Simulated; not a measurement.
# Zn2Al4O8, r2SCAN: a self-consistent calculation at fixed positions

Program: an electronic-structure code (development build), plane waves with its own PAW datasets. The cell is disordered. It was generated, and needn't be a real material.

## Input

Lengths are in Å, energies in eV and positions fractional. Keys for the starting density, mixing and convergence are left out.

```yaml
crystal:
  lattice:
    - [5.963621, 1.357678, -0.047271]
    - [-0.046837, 5.048619, 1.079354]
    - [-1.609936, 0.186854, 4.819997]
  atoms:
    - { symbol: Zn, position: [0.984903, 0.109529, 0.103435] }
    - { symbol: Zn, position: [0.418496, 0.119019, 0.344173] }
    - { symbol: Al, position: [0.738662, 0.795994, 0.241241] }
    - { symbol: Al, position: [0.054581, 0.396564, 0.677455] }
    - { symbol: Al, position: [0.130631, 0.896474, 0.652649] }
    - { symbol: Al, position: [0.511008, 0.294945, 0.887003] }
    - { symbol: O, position: [0.697581, 0.735125, 0.655304] }
    - { symbol: O, position: [0.438822, 0.634549, 0.493965] }
    - { symbol: O, position: [0.025864, 0.472452, 0.231416] }
    - { symbol: O, position: [0.74229, 0.119247, 0.682119] }
    - { symbol: O, position: [0.234587, 0.539595, 0.038944] }
    - { symbol: O, position: [0.498349, 0.904072, 0.79847] }
    - { symbol: O, position: [0.937534, 0.775348, 0.927186] }
    - { symbol: O, position: [0.750378, 0.242435, 0.325877] }
kpoints:
  mp_grid: { grid: [3, 4, 4], shift: [0.5, 0.0, 0.5] }
magnetization:
  spin_polarized: false
scf:
  occupations: { method: gaussian, width: 0.1248 }
  lower_state_search: "off"
hamiltonian:
  pseudopotentials: { kind: paw }
  xc: r2scan
basis:
  ecutwfc: 500
```

## Result

- Free energy: -13337.7243 eV per cell, -952.6946 eV per atom (its zero depends on the PAW datasets)
- Energy extrapolated to zero smearing: -13337.7117 eV per cell
- Valence electrons: 84
- k-points at the start of the run: 24
- Spin: not polarised

Electrons near each atom are the smooth valence density's integral over a sphere (radii in Å: Zn 1.40, Al 1.40, O 0.95). The spheres may overlap, only waves up to 11 Å⁻¹ are summed, and the values aren't ionic charges.

| Atom | Electrons |
|---|---|
| Zn 1 | 11.64 |
| Zn 2 | 11.43 |
| Al 3 | 2.22 |
| Al 4 | 2.26 |
| Al 5 | 2.17 |
| Al 6 | 2.26 |
| O 7 | 5.52 |
| O 8 | 5.48 |
| O 9 | 5.60 |
| O 10 | 5.61 |
| O 11 | 5.60 |
| O 12 | 5.65 |
| O 13 | 5.60 |
| O 14 | 5.58 |

Long-wave Fourier components of the smooth valence density, as the integral over the cell of the density times exp(-iG·r), in electrons:

| h k l | d, Å | Re | Im |
|---|---|---|---|
| 1 0 0 | 5.547 | 0.73 | 5.41 |
| 0 1 0 | 4.781 | 10.2 | -4.50 |
| 0 0 1 | 4.579 | 1.29 | -7.52 |
| 1 0 -1 | 4.444 | 28.4 | 2.86 |
| 1 1 0 | 4.326 | -3.35 | 4.46 |
| 0 1 1 | 4.018 | -17.7 | 3.88 |
| 1 -1 -1 | 3.377 | 9.42 | 0.14 |
| 1 -1 0 | 3.177 | -5.37 | 10.7 |
| 1 1 -1 | 3.146 | 4.40 | 5.92 |
| 1 1 1 | 3.144 | 2.33 | 2.92 |
| 1 0 1 | 3.018 | 9.92 | -11.0 |
| 2 0 -1 | 2.904 | -0.11 | 6.31 |
| 0 1 -1 | 2.876 | 16.9 | -0.80 |
| 2 1 0 | 2.794 | 10.5 | 7.73 |

This state isn't known to be the ground state.
